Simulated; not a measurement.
# Ni4Si4Gd2, a composed functional: a self-consistent calculation at fixed positions

Program: an electronic-structure code (development build), plane waves with its own PAW datasets. The cell is a known structure type with other elements put in, at an estimated volume. It was generated, and needn't be a real material.

## Input

Lengths are in Å, energies in eV and positions fractional. Keys for the starting density, mixing and convergence are left out.

```yaml
crystal:
  lattice:
    - [4.07285, 0.0, 0.0]
    - [0.0, 4.07285, 0.0]
    - [0.0, 0.0, 9.554596]
  atoms:
    - { symbol: Ni, position: [0.0, 0.0, 0.0] }
    - { symbol: Ni, position: [0.5, 0.5, 0.0] }
    - { symbol: Si, position: [0.0, 0.0, 0.5] }
    - { symbol: Si, position: [0.5, 0.5, 0.5] }
    - { symbol: Ni, position: [0.0, 0.5, 0.376] }
    - { symbol: Ni, position: [0.5, 0.0, 0.624] }
    - { symbol: Si, position: [0.0, 0.5, 0.131] }
    - { symbol: Si, position: [0.5, 0.0, 0.869] }
    - { symbol: Gd, position: [0.0, 0.5, 0.744] }
    - { symbol: Gd, position: [0.5, 0.0, 0.256] }
kpoints:
  mp_grid: { grid: [5, 5, 2], shift: [0.0, 0.0, 0.5] }
magnetization:
  spin_polarized: false
scf:
  occupations: { method: fermi_dirac }
  lower_state_search: standard
hamiltonian:
  pseudopotentials: { kind: paw }
  xc: { exchange: r2scan, correlation: pbe }
basis:
  ecutwfc: 500
```

## Result

- Free energy: -44616.6108 eV per cell, -4461.6611 eV per atom (its zero depends on the PAW datasets)
- Energy extrapolated to zero smearing: -44616.4200 eV per cell
- Valence electrons: 124
- k-points at the start of the run: 25 (the crystal's symmetry wasn't imposed)
- Spin: not polarised

Electrons near each atom are the smooth valence density's integral over a sphere (radii in Å: Ni 1.38, Si 1.40, Gd 1.40). The spheres may overlap, only waves up to 11 Å⁻¹ are summed, and the values aren't ionic charges.

| Atom | Electrons |
|---|---|
| Ni 1 | 17.77 |
| Ni 2 | 17.77 |
| Si 3 | 3.55 |
| Si 4 | 3.55 |
| Ni 5 | 18.09 |
| Ni 6 | 18.09 |
| Si 7 | 3.57 |
| Si 8 | 3.57 |
| Gd 9 | 15.88 |
| Gd 10 | 15.88 |

Long-wave Fourier components of the smooth valence density, as its integral over the cell times exp(-iG·r), in electrons:

| h k l | d, Å | Re | Im |
|---|---|---|---|
| 0 0 1 | 9.555 | 6.55 | 0.00 |
| 0 0 2 | 4.777 | 8.70 | 0.00 |
| 0 1 1 | 3.747 | 0.00 | -1.05 |
| 0 1 -1 | 3.747 | 0.00 | 1.05 |
| 1 0 1 | 3.747 | 0.00 | 1.05 |
| 1 0 -1 | 3.747 | 0.00 | -1.05 |
| 0 0 3 | 3.185 | 45.6 | 0.00 |
| 0 1 2 | 3.099 | 0.00 | -23.7 |
| 0 1 -2 | 3.099 | 0.00 | 23.7 |
| 1 0 2 | 3.099 | 0.00 | 23.7 |
| 1 0 -2 | 3.099 | 0.00 | -23.7 |
| 1 1 0 | 2.880 | -20.2 | 0.00 |
| 1 -1 0 | 2.880 | -20.2 | 0.00 |
| 1 1 1 | 2.757 | 42.7 | 0.00 |

This state isn't known to be the ground state.
